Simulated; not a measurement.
# V2As2, RPBE +U: a self-consistent calculation at fixed positions

Program: an electronic-structure code (development build), plane waves with its own PAW datasets. The cell is a known structure type with other elements put in, at an estimated volume. It was generated, and needn't be a real material.

## Input

Lengths are in Å, energies in eV and positions fractional. Keys for the starting density, mixing and convergence are left out.

```yaml
crystal:
  lattice:
    - [0.0, 2.740702, 2.740702]
    - [2.740702, 0.0, 2.740702]
    - [5.481404, 5.481404, 0.0]
  atoms:
    - { symbol: V, position: [0.0, 0.0, 0.0] }
    - { symbol: V, position: [0.0, 0.0, 0.5] }
    - { symbol: As, position: [0.25, 0.25, 0.125] }
    - { symbol: As, position: [0.25, 0.25, 0.625] }
kpoints:
  mp_grid: { grid: [6, 6, 3], shift: [0.0, 0.0, 0.0] }
magnetization:
  spin_polarized: true
  magnetic_field: -375.02
scf:
  occupations: { method: fermi_dirac, width: 0.0102 }
hamiltonian:
  pseudopotentials: { kind: paw }
  xc: rpbe
  hubbard: { projectors: atomic, sites: [{ species: V, l: d, u_eff: 2.45 }] }
basis:
  ecutwfc: 420
```

## Result

- Free energy: -15552.5172 eV per cell, -3888.1293 eV per atom (its zero depends on the PAW datasets)
- Energy extrapolated to zero smearing: -15552.5172 eV per cell
- Valence electrons: 56
- k-points at the start of the run: 56 (the crystal's symmetry wasn't imposed)
- Spin: collinear
- Total spin moment of the cell: about -4.0 μB

Electrons near each atom are the smooth valence density's integral over a sphere (radii in Å: V 1.40, As 1.40). The spheres may overlap, only waves up to 11 Å⁻¹ are summed, and the values aren't ionic charges. The spin moments are the program's own, from other spheres that don't overlap.

| Atom | Electrons | Spin moment, μB |
|---|---|---|
| V 1 | 12.31 | -1.95 |
| V 2 | 12.31 | -1.95 |
| As 3 | 14.55 | 0.22 |
| As 4 | 14.55 | 0.22 |

Long-wave Fourier components of the smooth valence density, as its integral over the cell times exp(-iG·r), in electrons:

| h k l | d, Å | Re | Im |
|---|---|---|---|
| 0 0 2 | 3.165 | 17.3 | -21.0 |
| 0 1 0 | 3.165 | 17.3 | -21.0 |
| 1 0 0 | 3.165 | 17.3 | -21.0 |
| 1 1 2 | 3.165 | 17.3 | 21.0 |
| 0 1 2 | 2.741 | -3.29 | 0.00 |
| 1 0 2 | 2.741 | -3.29 | 0.00 |
| 1 1 0 | 2.741 | -3.29 | 0.00 |
| 1 2 2 | 1.938 | 24.9 | 0.00 |
| 2 1 2 | 1.938 | 24.9 | 0.00 |
| 0 1 -2 | 1.938 | 24.9 | 0.00 |
| 1 0 -2 | 1.938 | 24.9 | 0.00 |
| 1 1 4 | 1.938 | 24.9 | 0.00 |
| 1 -1 0 | 1.938 | 24.9 | 0.00 |
| 0 1 4 | 1.653 | 8.91 | 11.3 |

This state isn't known to be the ground state.
